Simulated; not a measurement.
# CeCu2Si2, r2SCAN +U: a self-consistent calculation at fixed positions

Program: an electronic-structure code (development build), plane waves with its own PAW datasets. The cell matches entry 4500157 of the Crystallography Open Database, at 1.024 times its volume per atom.

## Input

Lengths are in Å, energies in eV and positions fractional. Keys for the starting density, mixing and convergence are left out.

```yaml
crystal:
  lattice:
    - [-2.06193383, 2.06193383, 4.99358852]
    - [2.06193383, -2.06193383, 4.99358852]
    - [2.06193383, 2.06193383, -4.99358852]
  atoms:
    - { symbol: Ce, position: [0.0, 0.0, 0.0] }
    - { symbol: Cu, position: [0.75, 0.25, 0.5] }
    - { symbol: Cu, position: [0.25, 0.75, 0.5] }
    - { symbol: Si, position: [0.37939, 0.37939, 0.0] }
    - { symbol: Si, position: [0.62061, 0.62061, 0.0] }
kpoints:
  mp_grid: { grid: [5, 5, 6], shift: [0.5, 0.5, 0.0] }
magnetization:
  spin_polarized: true
scf:
  occupations: { method: fermi_dirac }
hamiltonian:
  pseudopotentials: { kind: paw }
  xc: r2scan
  hubbard:
    projectors: all-electron-ortho-atomic
    sites: [{ species: Ce, l: f, u_eff: 2.72 }]
basis:
  ecutwfc: 500
```

## Result

- Free energy: -21133.0379 eV per cell, -4226.6076 eV per atom (its zero depends on the PAW datasets)
- Energy extrapolated to zero smearing: -21133.0181 eV per cell
- Valence electrons: 58
- k-points at the start of the run: 48
- Spin: collinear
- Total spin moment of the cell: about 1.0 μB

Electrons near each atom are the smooth valence density's integral over a sphere (radii in Å: Ce 1.40, Cu 1.40, Si 1.40). The spheres may overlap, only waves up to 11 Å⁻¹ are summed, and the values aren't ionic charges. The spin moments are the program's own, from other spheres that don't overlap.

| Atom | Electrons | Spin moment, μB |
|---|---|---|
| Ce 1 | 9.43 | 0.97 |
| Cu 2 | 18.77 | 0.00 |
| Cu 3 | 18.77 | 0.00 |
| Si 4 | 3.59 | -0.01 |
| Si 5 | 3.59 | -0.01 |

Eigenvalues of the Hubbard occupation matrices (spin up; spin down):

- Ce 1 4f: 0.01 0.01 0.01 0.01 0.01 0.01 0.97; 0.01 0.01 0.01 0.01 0.01 0.01 0.01

Long-wave Fourier components of the smooth valence density, as its integral over the cell times exp(-iG·r), in electrons:

| h k l | d, Å | Re | Im |
|---|---|---|---|
| 1 1 -1 | 4.994 | -25.7 | 0.00 |
| 0 1 0 | 3.812 | 3.69 | 0.00 |
| 0 1 -1 | 3.812 | 3.69 | 0.00 |
| 1 0 0 | 3.812 | 3.69 | 0.00 |
| 1 0 -1 | 3.812 | 3.69 | 0.00 |
| 0 0 1 | 2.916 | -22.6 | 0.00 |
| 1 -1 0 | 2.916 | -22.6 | 0.00 |
| 1 2 -2 | 2.590 | 4.23 | 0.00 |
| 1 2 -1 | 2.590 | 4.23 | 0.00 |
| 2 1 -1 | 2.590 | 4.23 | 0.00 |
| 2 1 -2 | 2.590 | 4.23 | 0.00 |
| 0 2 -1 | 2.518 | 29.9 | 0.00 |
| 1 1 0 | 2.518 | 29.9 | 0.00 |
| 2 0 -1 | 2.518 | 29.9 | 0.00 |

This state isn't known to be the ground state. An open f shell has many self-consistent states, and a run often ends in a higher one.
